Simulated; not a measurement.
# Ba8O8, a composed functional: a self-consistent calculation at fixed positions

Program: an electronic-structure code (development build), plane waves with its own PAW datasets. The cell is a slab in vacuum. It was generated, and needn't be a real material.

## Input

Lengths are in Å, energies in eV and positions fractional. Keys for the starting density, mixing and convergence are left out.

```yaml
crystal:
  lattice:
    - [4.881771, 0.0, 0.0]
    - [-0.094683, 4.869758, 0.0]
    - [0.0, 0.0, 24.878322]
  atoms:
    - { symbol: Ba, position: [0.995104, 0.502353, 0.104318] }
    - { symbol: Ba, position: [0.297731, 0.810263, 0.236142] }
    - { symbol: Ba, position: [0.620694, 0.12567, 0.365436] }
    - { symbol: Ba, position: [0.922769, 0.432688, 0.496772] }
    - { symbol: Ba, position: [0.504008, 0.005318, 0.10474] }
    - { symbol: Ba, position: [0.815388, 0.31525, 0.235312] }
    - { symbol: Ba, position: [0.117387, 0.623778, 0.367922] }
    - { symbol: Ba, position: [0.416305, 0.936169, 0.494984] }
    - { symbol: O, position: [0.668379, 0.677457, 0.022918] }
    - { symbol: O, position: [0.979198, 0.989326, 0.152831] }
    - { symbol: O, position: [0.290267, 0.294918, 0.28529] }
    - { symbol: O, position: [0.608921, 0.606055, 0.415611] }
    - { symbol: O, position: [0.511234, 0.522392, 0.055995] }
    - { symbol: O, position: [0.81245, 0.828644, 0.186331] }
    - { symbol: O, position: [0.128003, 0.143969, 0.315614] }
    - { symbol: O, position: [0.426224, 0.442591, 0.447623] }
kpoints:
  mp_grid: { grid: [4, 4, 1], shift: [0.0, 0.5, 0.0] }
magnetization:
  spin_polarized: false
scf:
  occupations: { method: methfessel_paxton, width: 0.1052 }
  lower_state_search: "off"
hamiltonian:
  pseudopotentials: { kind: paw }
  xc: { exchange: r2scan, correlation: pbe }
basis:
  ecutwfc: 500
```

## Result

- Free energy: -52253.6120 eV per cell, -3265.8508 eV per atom (its zero depends on the PAW datasets)
- Energy extrapolated to zero smearing: -52253.6132 eV per cell
- Valence electrons: 128
- k-points at the start of the run: 8
- Spin: not polarised

Electrons near each atom are the smooth valence density's integral over a sphere (radii in Å: Ba 1.40, O 0.95). The spheres may overlap, only waves up to 11 Å⁻¹ are summed, and the values aren't ionic charges.

| Atom | Electrons |
|---|---|
| Ba 1 | 7.48 |
| Ba 2 | 7.53 |
| Ba 3 | 7.53 |
| Ba 4 | 7.50 |
| Ba 5 | 7.49 |
| Ba 6 | 7.53 |
| Ba 7 | 7.53 |
| Ba 8 | 7.50 |
| O 9 | 5.81 |
| O 10 | 5.85 |
| O 11 | 6.00 |
| O 12 | 5.80 |
| O 13 | 5.88 |
| O 14 | 5.84 |
| O 15 | 6.01 |
| O 16 | 5.80 |

Long-wave Fourier components of the smooth valence density, as its integral over the cell times exp(-iG·r), in electrons:

| h k l | d, Å | Re | Im |
|---|---|---|---|
| 0 0 1 | 24.878 | -12.6 | -76.1 |
| 0 0 2 | 12.439 | 5.27 | -1.31 |
| 0 0 3 | 8.293 | -11.1 | -21.4 |
| 0 0 4 | 6.220 | 4.11 | -2.34 |
| 0 0 5 | 4.976 | -9.40 | -9.35 |
| 1 0 0 | 4.881 | -6.53 | 2.95 |
| 0 1 0 | 4.870 | -7.55 | 2.81 |
| 1 0 1 | 4.790 | 0.90 | 6.85 |
| 1 0 -1 | 4.790 | 4.19 | 12.7 |
| 0 1 1 | 4.779 | 1.38 | 7.10 |
| 0 1 -1 | 4.779 | 5.89 | 11.4 |
| 1 0 2 | 4.544 | -7.51 | 1.83 |
| 1 0 -2 | 4.544 | -26.4 | 14.6 |
| 0 1 2 | 4.535 | -7.58 | 2.20 |

This state isn't known to be the ground state.
